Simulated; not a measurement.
# Hf4Re8, a composed functional: a self-consistent calculation at fixed positions

Program: an electronic-structure code (development build), plane waves with its own PAW datasets. The cell is a known structure type with other elements put in, at an estimated volume. It was generated, and needn't be a real material.

## Input

Lengths are in Å, energies in eV and positions fractional. Keys for the starting density, mixing and convergence are left out.

```yaml
crystal:
  lattice:
    - [5.300848, 0.0, 0.0]
    - [-2.650424, 4.59067, 0.0]
    - [0.0, 0.0, 8.658086]
  atoms:
    - { symbol: Hf, position: [0.3333, 0.6667, 0.058] }
    - { symbol: Hf, position: [0.6666, 0.3333, 0.558] }
    - { symbol: Hf, position: [0.3333, 0.6667, 0.442] }
    - { symbol: Hf, position: [0.6667, 0.3334, 0.942] }
    - { symbol: Re, position: [0.833, 0.666, 0.25] }
    - { symbol: Re, position: [0.167, 0.833, 0.75] }
    - { symbol: Re, position: [0.334, 0.167, 0.25] }
    - { symbol: Re, position: [0.167, 0.334, 0.75] }
    - { symbol: Re, position: [0.833, 0.167, 0.25] }
    - { symbol: Re, position: [0.666, 0.833, 0.75] }
    - { symbol: Re, position: [0.0, 0.0, 0.0] }
    - { symbol: Re, position: [0.0, 0.0, 0.5] }
kpoints:
  mp_grid: { grid: [4, 4, 2], shift: [0.0, 0.0, 0.0] }
magnetization:
  spin_polarized: false
scf:
  occupations: { method: gaussian, width: 0.1094 }
  lower_state_search: "off"
hamiltonian:
  pseudopotentials: { kind: paw }
  xc: { exchange: { b88: 0.84, slater: 0.16 }, correlation: lyp }
basis:
  ecutwfc: 420
```

## Result

- Free energy: -149398.7753 eV per cell, -12449.8979 eV per atom (its zero depends on the PAW datasets)
- Energy extrapolated to zero smearing: -149398.7387 eV per cell
- Valence electrons: 224
- k-points at the start of the run: 14
- Spin: not polarised

Electrons near each atom are the smooth valence density's integral over a sphere (radii in Å: Hf 1.40, Re 1.40). The spheres may overlap, only waves up to 11 Å⁻¹ are summed, and the values aren't ionic charges.

| Atom | Electrons |
|---|---|
| Hf 1 | 23.95 |
| Hf 2 | 23.95 |
| Hf 3 | 23.95 |
| Hf 4 | 23.95 |
| Re 5 | 13.92 |
| Re 6 | 13.92 |
| Re 7 | 13.92 |
| Re 8 | 13.92 |
| Re 9 | 13.92 |
| Re 10 | 13.92 |
| Re 11 | 13.93 |
| Re 12 | 13.93 |

Long-wave Fourier components of the smooth valence density, as its integral over the cell times exp(-iG·r), in electrons:

| h k l | d, Å | Re | Im |
|---|---|---|---|
| 0 1 0 | 4.591 | -8.75 | 0.01 |
| 1 0 0 | 4.591 | -8.75 | -0.01 |
| 1 -1 0 | 4.591 | -8.76 | -0.01 |
| 0 0 2 | 4.329 | 18.3 | 0.00 |
| 0 1 1 | 4.056 | 6.69 | 0.00 |
| 0 1 -1 | 4.056 | -6.71 | 0.01 |
| 1 0 1 | 4.056 | -6.69 | 0.00 |
| 1 0 -1 | 4.056 | 6.71 | 0.01 |
| 1 -1 1 | 4.056 | 6.70 | 0.01 |
| 1 -1 -1 | 4.056 | -6.70 | -0.01 |
| 0 1 2 | 3.150 | -17.9 | 0.00 |
| 0 1 -2 | 3.150 | -17.9 | 0.01 |
| 1 0 2 | 3.150 | -17.9 | 0.00 |
| 1 0 -2 | 3.150 | -17.9 | -0.01 |

This state isn't known to be the ground state.
